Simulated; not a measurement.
# O2AgN, PBE: a self-consistent calculation at fixed positions

Program: an electronic-structure code (development build), plane waves with its own PAW datasets. The cell is a crystal's, with a point defect. It was generated, and needn't be a real material.

## Input

Lengths are in Å, energies in eV and positions fractional. Keys for the starting density, mixing and convergence are left out.

```yaml
crystal:
  lattice:
    - [-1.769505, 3.062721, 2.566638]
    - [3.50581, -0.015368, -0.004299]
    - [1.742619, 3.057448, -2.578664]
  atoms:
    - { symbol: O, position: [0.452557, 0.430093, 0.550461] }
    - { symbol: Ag, position: [0.988407, 0.9695, 0.009685] }
    - { symbol: O, position: [0.756755, 0.559321, 0.594023] }
    - { symbol: "N", position: [0.415855, 0.592856, 0.251171] }
kpoints:
  mp_grid: { grid: [5, 6, 5], shift: [0.0, 0.0, 0.5] }
magnetization:
  spin_polarized: false
scf:
  occupations: { method: fermi_dirac }
  lower_state_search: "off"
hamiltonian:
  pseudopotentials: { kind: paw }
  xc: pbe
basis:
  ecutwfc: 420
```

## Result

- Free energy: -9100.9771 eV per cell, -2275.2443 eV per atom (its zero depends on the PAW datasets)
- Energy extrapolated to zero smearing: -9100.9649 eV per cell
- Valence electrons: 36
- k-points at the start of the run: 76
- Spin: not polarised

Electrons near each atom are the smooth valence density's integral over a sphere (radii in Å: O 0.95, Ag 1.40, N 1.02). The spheres may overlap, only waves up to 11 Å⁻¹ are summed, and the values aren't ionic charges.

| Atom | Electrons |
|---|---|
| O 1 | 6.37 |
| Ag 2 | 17.87 |
| O 3 | 5.97 |
| N 4 | 5.34 |

Long-wave Fourier components of the smooth valence density, as the integral over the cell of the density times exp(-iG·r), in electrons:

| h k l | d, Å | Re | Im |
|---|---|---|---|
| 0 0 1 | 3.944 | 6.18 | -0.59 |
| 1 0 0 | 3.929 | 7.15 | 2.71 |
| 1 0 1 | 3.060 | 12.5 | -0.60 |
| 1 -1 0 | 3.054 | 19.7 | -3.21 |
| 0 1 1 | 3.030 | 21.1 | 1.39 |
| 1 -1 -1 | 2.900 | 2.05 | 2.53 |
| 0 1 0 | 2.893 | 1.85 | 3.91 |
| 1 0 -1 | 2.571 | 17.4 | -1.95 |
| 1 -1 1 | 2.112 | 9.09 | 1.89 |
| 2 -1 0 | 2.110 | 9.33 | -2.29 |
| 0 1 2 | 2.099 | 7.88 | 3.18 |
| 1 1 1 | 2.092 | 8.68 | 0.03 |
| 0 0 2 | 1.972 | 9.51 | -5.44 |
| 2 -1 -1 | 1.967 | 10.7 | -0.60 |

This state isn't known to be the ground state.
